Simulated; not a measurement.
# CuC2N2S2Co, r2SCAN: a self-consistent calculation at fixed positions

Program: an electronic-structure code (development build), plane waves with its own PAW datasets. The cell is a crystal's, with a point defect. It was generated, and needn't be a real material.

## Input

Lengths are in Å, energies in eV and positions fractional. Keys for the starting density, mixing and convergence are left out.

```yaml
crystal:
  lattice:
    - [4.165079, 0.012407, 0.002344]
    - [1.782592, 5.532686, -0.025918]
    - [0.561469, 1.14838, 6.372455]
  atoms:
    - { symbol: Cu, position: [0.991321, 0.025027, 0.013637] }
    - { symbol: C, position: [0.22511, 0.528962, 0.778059] }
    - { symbol: C, position: [0.767621, 0.509623, 0.207516] }
    - { symbol: "N", position: [0.857608, 0.271116, 0.162892] }
    - { symbol: "N", position: [0.151205, 0.71435, 0.828007] }
    - { symbol: S, position: [0.336923, 0.224526, 0.702079] }
    - { symbol: S, position: [0.682607, 0.765323, 0.300508] }
    - { symbol: Co, position: [0.451862, 0.200826, 0.353436] }
kpoints:
  mp_grid: { grid: [5, 4, 3], shift: [0.5, 0.0, 0.0] }
magnetization:
  spin_polarized: true
scf:
  occupations: { method: fermi_dirac }
hamiltonian:
  pseudopotentials: { kind: paw }
  xc: r2scan
basis:
  ecutwfc: 500
```

## Result

- Free energy: -14842.2658 eV per cell, -1855.2832 eV per atom (its zero depends on the PAW datasets)
- Energy extrapolated to zero smearing: -14842.2646 eV per cell
- Valence electrons: 66
- k-points at the start of the run: 31
- Spin: collinear
- Total spin moment of the cell: about 2.0 μB

Electrons near each atom are the smooth valence density's integral over a sphere (radii in Å: Cu 1.40, C 1.06, N 1.02, S 1.32, Co 1.39). The spheres may overlap, only waves up to 11 Å⁻¹ are summed, and the values aren't ionic charges. The spin moments are the program's own, from other spheres that don't overlap.

| Atom | Electrons | Spin moment, μB |
|---|---|---|
| Cu 1 | 18.59 | 0.02 |
| C 2 | 4.77 | 0.00 |
| C 3 | 4.13 | -0.02 |
| N 4 | 5.06 | 0.03 |
| N 5 | 5.40 | 0.00 |
| S 6 | 5.41 | 0.00 |
| S 7 | 5.66 | 0.00 |
| Co 8 | 16.20 | 1.83 |

Long-wave Fourier components of the smooth valence density, as its integral over the cell times exp(-iG·r), in electrons:

| h k l | d, Å | Re | Im |
|---|---|---|---|
| 0 0 1 | 6.378 | 11.2 | -13.6 |
| 0 1 0 | 5.445 | 14.8 | -16.5 |
| 0 1 1 | 4.546 | 0.46 | 0.63 |
| 1 0 0 | 3.959 | 4.85 | -3.16 |
| 0 1 -1 | 3.828 | 22.0 | 10.2 |
| 1 1 0 | 3.786 | 6.25 | 10.0 |
| 1 1 1 | 3.492 | 21.0 | -3.27 |
| 1 0 1 | 3.411 | 38.1 | 12.0 |
| 1 0 -1 | 3.318 | 14.2 | -5.02 |
| 0 0 2 | 3.189 | -1.07 | 9.42 |
| 1 1 -1 | 3.062 | 24.9 | -13.1 |
| 0 1 2 | 2.985 | 19.4 | 1.24 |
| 1 -1 0 | 2.825 | 11.0 | -9.22 |
| 0 2 0 | 2.722 | -2.88 | -13.1 |

This state isn't known to be the ground state.
